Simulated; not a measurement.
# Th2Mg4, r2SCAN: a self-consistent calculation at fixed positions

Program: an electronic-structure code (development build), plane waves with its own PAW datasets. The cell is strained, with displaced atoms. It was generated, and needn't be a real material.

## Input

Lengths are in Å, energies in eV and positions fractional. Keys for the starting density, mixing and convergence are left out.

```yaml
crystal:
  lattice:
    - [0.038343, 4.332575, 4.335971]
    - [4.302471, 0.063607, 4.310708]
    - [4.279683, 4.284523, 0.086395]
  atoms:
    - { symbol: Th, position: [0.959874, 0.072831, 0.948572] }
    - { symbol: Th, position: [0.234935, 0.242128, 0.303922] }
    - { symbol: Mg, position: [0.568482, 0.627201, 0.672236] }
    - { symbol: Mg, position: [0.135081, 0.63098, 0.626912] }
    - { symbol: Mg, position: [0.668429, 0.601911, 0.079018] }
    - { symbol: Mg, position: [0.623714, 0.153468, 0.62031] }
kpoints:
  mp_grid: { grid: [4, 4, 4], shift: [0.5, 0.0, 0.0] }
magnetization:
  spin_polarized: false
scf:
  occupations: { method: fermi_dirac }
  lower_state_search: "off"
hamiltonian:
  pseudopotentials: { kind: paw }
  xc: r2scan
basis:
  ecutwfc: 500
```

## Result

- Free energy: -34193.9784 eV per cell, -5698.9964 eV per atom (its zero depends on the PAW datasets)
- Energy extrapolated to zero smearing: -34193.8985 eV per cell
- Valence electrons: 64
- k-points at the start of the run: 32
- Spin: not polarised

Electrons near each atom are the smooth valence density's integral over a sphere (radii in Å: Th 1.40, Mg 1.40). The spheres may overlap, only waves up to 11 Å⁻¹ are summed, and the values aren't ionic charges.

| Atom | Electrons |
|---|---|
| Th 1 | 8.54 |
| Th 2 | 8.51 |
| Mg 3 | 9.05 |
| Mg 4 | 9.01 |
| Mg 5 | 9.02 |
| Mg 6 | 9.01 |

Long-wave Fourier components of the smooth valence density, as its integral over the cell times exp(-iG·r), in electrons:

| h k l | d, Å | Re | Im |
|---|---|---|---|
| 1 1 1 | 5.010 | -3.65 | -2.67 |
| 1 0 0 | 4.951 | -4.33 | 4.97 |
| 0 1 0 | 4.912 | -6.61 | -0.50 |
| 0 0 1 | 4.877 | -4.11 | 10.8 |
| 1 1 0 | 4.279 | 3.88 | -1.98 |
| 1 0 1 | 4.276 | 0.40 | 5.27 |
| 0 1 1 | 4.272 | -4.94 | 0.56 |
| 2 1 1 | 3.065 | 7.96 | -2.27 |
| 1 2 1 | 3.045 | 7.24 | 1.30 |
| 1 1 2 | 3.027 | 7.35 | -3.30 |
| 1 -1 0 | 3.017 | 5.52 | 1.11 |
| 1 0 -1 | 3.002 | 6.57 | 9.55 |
| 0 1 -1 | 2.986 | 5.77 | 3.07 |
| 2 2 1 | 2.609 | 10.4 | -12.4 |

This state isn't known to be the ground state.
